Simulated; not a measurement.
# YBaFe2O5, PBE: a self-consistent calculation at fixed positions

Program: an electronic-structure code (development build), plane waves with its own PAW datasets. The cell matches entry 4313215 of the Crystallography Open Database, at 0.985 times its volume per atom.

## Input

Lengths are in Å, energies in eV and positions fractional. Keys for the starting density, mixing and convergence are left out.

```yaml
crystal:
  lattice:
    - [3.9114474, 0.0, 0.0]
    - [0.0, 3.89688326, 0.0]
    - [0.0, 0.0, 7.52904531]
  atoms:
    - { symbol: "Y", position: [0.0, 0.0, 0.5] }
    - { symbol: Ba, position: [0.0, 0.0, 0.0] }
    - { symbol: Fe, position: [0.5, 0.5, 0.26414], spin: 4.0 }
    - { symbol: Fe, position: [0.5, 0.5, 0.73586], spin: -4.0 }
    - { symbol: O, position: [0.5, 0.5, 0.0] }
    - { symbol: O, position: [0.5, 0.0, 0.314] }
    - { symbol: O, position: [0.5, 0.0, 0.686] }
    - { symbol: O, position: [0.0, 0.5, 0.3125] }
    - { symbol: O, position: [0.0, 0.5, 0.6875] }
kpoints:
  mp_grid: { grid: [5, 5, 3], shift: [0.0, 0.5, 0.0] }
magnetization:
  spin_polarized: true
scf:
  occupations: { method: fermi_dirac }
hamiltonian:
  pseudopotentials: { kind: paw }
  xc: pbe
basis:
  ecutwfc: 420
```

## Result

- Free energy: -21603.6531 eV per cell, -2400.4059 eV per atom (its zero depends on the PAW datasets)
- Energy extrapolated to zero smearing: -21603.5407 eV per cell
- Valence electrons: 83
- k-points at the start of the run: 18
- Spin: collinear
- Total spin moment of the cell: about 0.0 μB

Electrons near each atom are the smooth valence density's integral over a sphere (radii in Å: Y 1.40, Ba 1.40, Fe 1.40, O 0.95). The spheres may overlap, only waves up to 11 Å⁻¹ are summed, and the values aren't ionic charges. The spin moments are the program's own, from other spheres that don't overlap.

| Atom | Electrons | Spin moment, μB |
|---|---|---|
| Y 1 | 8.92 | 0.00 |
| Ba 2 | 7.40 | 0.00 |
| Fe 3 | 16.04 | 3.02 |
| Fe 4 | 16.04 | -3.02 |
| O 5 | 5.67 | 0.00 |
| O 6 | 5.70 | 0.13 |
| O 7 | 5.70 | -0.13 |
| O 8 | 5.70 | 0.14 |
| O 9 | 5.70 | -0.14 |

Long-wave Fourier components of the smooth valence density, as the integral over the cell of the density times exp(-iG·r), in electrons:

| h k l | d, Å | Re | Im |
|---|---|---|---|
| 0 0 1 | 7.529 | -7.10 | 0.00 |
| 1 0 0 | 3.911 | -18.8 | 0.00 |
| 0 1 0 | 3.897 | -18.8 | 0.00 |
| 0 0 2 | 3.764 | -22.4 | 0.00 |
| 1 0 1 | 3.471 | -4.43 | 0.00 |
| 1 0 -1 | 3.471 | -4.43 | 0.00 |
| 0 1 1 | 3.461 | -4.60 | 0.00 |
| 0 1 -1 | 3.461 | -4.60 | 0.00 |
| 1 1 0 | 2.761 | 16.4 | 0.00 |
| 1 -1 0 | 2.761 | 16.4 | 0.00 |
| 1 0 2 | 2.712 | 24.1 | 0.00 |
| 1 0 -2 | 2.712 | 24.1 | 0.00 |
| 0 1 2 | 2.708 | 24.3 | 0.00 |
| 0 1 -2 | 2.708 | 24.3 | 0.00 |

This state isn't known to be the ground state.
